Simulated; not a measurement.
# Ni2Ag4O4, LDA: a self-consistent calculation at fixed positions

Program: an electronic-structure code (development build), plane waves with its own PAW datasets. The cell matches entry 1509683 of the Crystallography Open Database, at 0.983 times its volume per atom.

## Input

Lengths are in Å, energies in eV and positions fractional. Keys for the starting density, mixing and convergence are left out.

```yaml
crystal:
  lattice:
    - [0.0, 1.67582977, 15.92912261]
    - [2.90261997, 0.0, 0.0]
    - [0.0, -1.67582977, 7.9645613]
  atoms:
    - { symbol: Ni, position: [0.0, 0.0, 0.0] }
    - { symbol: Ni, position: [0.5, 0.5, 0.0] }
    - { symbol: Ag, position: [0.21395, 0.0, 0.21395] }
    - { symbol: Ag, position: [0.71395, 0.5, 0.21395] }
    - { symbol: Ag, position: [0.28605, 0.5, 0.78605] }
    - { symbol: Ag, position: [0.78605, 0.0, 0.78605] }
    - { symbol: O, position: [0.37589, 0.0, 0.37589] }
    - { symbol: O, position: [0.87589, 0.5, 0.37589] }
    - { symbol: O, position: [0.12411, 0.5, 0.62411] }
    - { symbol: O, position: [0.62411, 0.0, 0.62411] }
  symmetry: { detect: false, time_reversal: true }
kpoints:
  mp_grid: { grid: [4, 6, 7], shift: [0.5, 0.5, 0.5] }
magnetization:
  spin_polarized: true
scf:
  occupations: { method: fermi_dirac }
  lower_state_search: "off"
hamiltonian:
  pseudopotentials: { kind: paw }
  xc: lda
basis:
  ecutwfc: 420
```

## Result

- Free energy: -43594.5597 eV per cell, -4359.4560 eV per atom (its zero depends on the PAW datasets)
- Energy extrapolated to zero smearing: -43594.4683 eV per cell
- Valence electrons: 136
- k-points at the start of the run: 84
- Spin: collinear
- Total spin moment of the cell: about 0.7 μB

Electrons near each atom are the smooth valence density's integral over a sphere (radii in Å: Ni 1.38, Ag 1.40, O 0.95). The spheres may overlap, only waves up to 11 Å⁻¹ are summed, and the values aren't ionic charges. The spin moments are the program's own, from other spheres that don't overlap.

| Atom | Electrons | Spin moment, μB |
|---|---|---|
| Ni 1 | 18.44 | 0.26 |
| Ni 2 | 18.44 | 0.26 |
| Ag 3 | 18.08 | 0.00 |
| Ag 4 | 18.08 | 0.00 |
| Ag 5 | 18.08 | 0.00 |
| Ag 6 | 18.08 | 0.00 |
| O 7 | 5.58 | 0.03 |
| O 8 | 5.58 | 0.03 |
| O 9 | 5.58 | 0.03 |
| O 10 | 5.58 | 0.03 |

Long-wave Fourier components of the smooth valence density, as its integral over the cell times exp(-iG·r), in electrons:

| h k l | d, Å | Re | Im |
|---|---|---|---|
| 2 0 1 | 7.965 | 5.48 | 0.00 |
| 4 0 2 | 3.982 | 17.1 | 0.00 |
| 6 0 3 | 2.655 | 54.1 | 0.00 |
| 0 0 1 | 2.500 | 23.4 | 0.00 |
| 1 1 0 | 2.500 | 23.4 | 0.00 |
| 1 -1 0 | 2.500 | 23.4 | 0.00 |
| 2 0 0 | 2.460 | -13.9 | 0.00 |
| 1 1 1 | 2.460 | -13.9 | 0.00 |
| 1 -1 1 | 2.460 | -13.9 | 0.00 |
| 2 0 2 | 2.317 | 33.8 | 0.00 |
| 3 1 1 | 2.317 | 33.8 | 0.00 |
| 3 -1 1 | 2.317 | 33.8 | 0.00 |
| 4 0 1 | 2.225 | 67.2 | 0.00 |
| 3 1 2 | 2.225 | 67.2 | 0.00 |

This state isn't known to be the ground state.
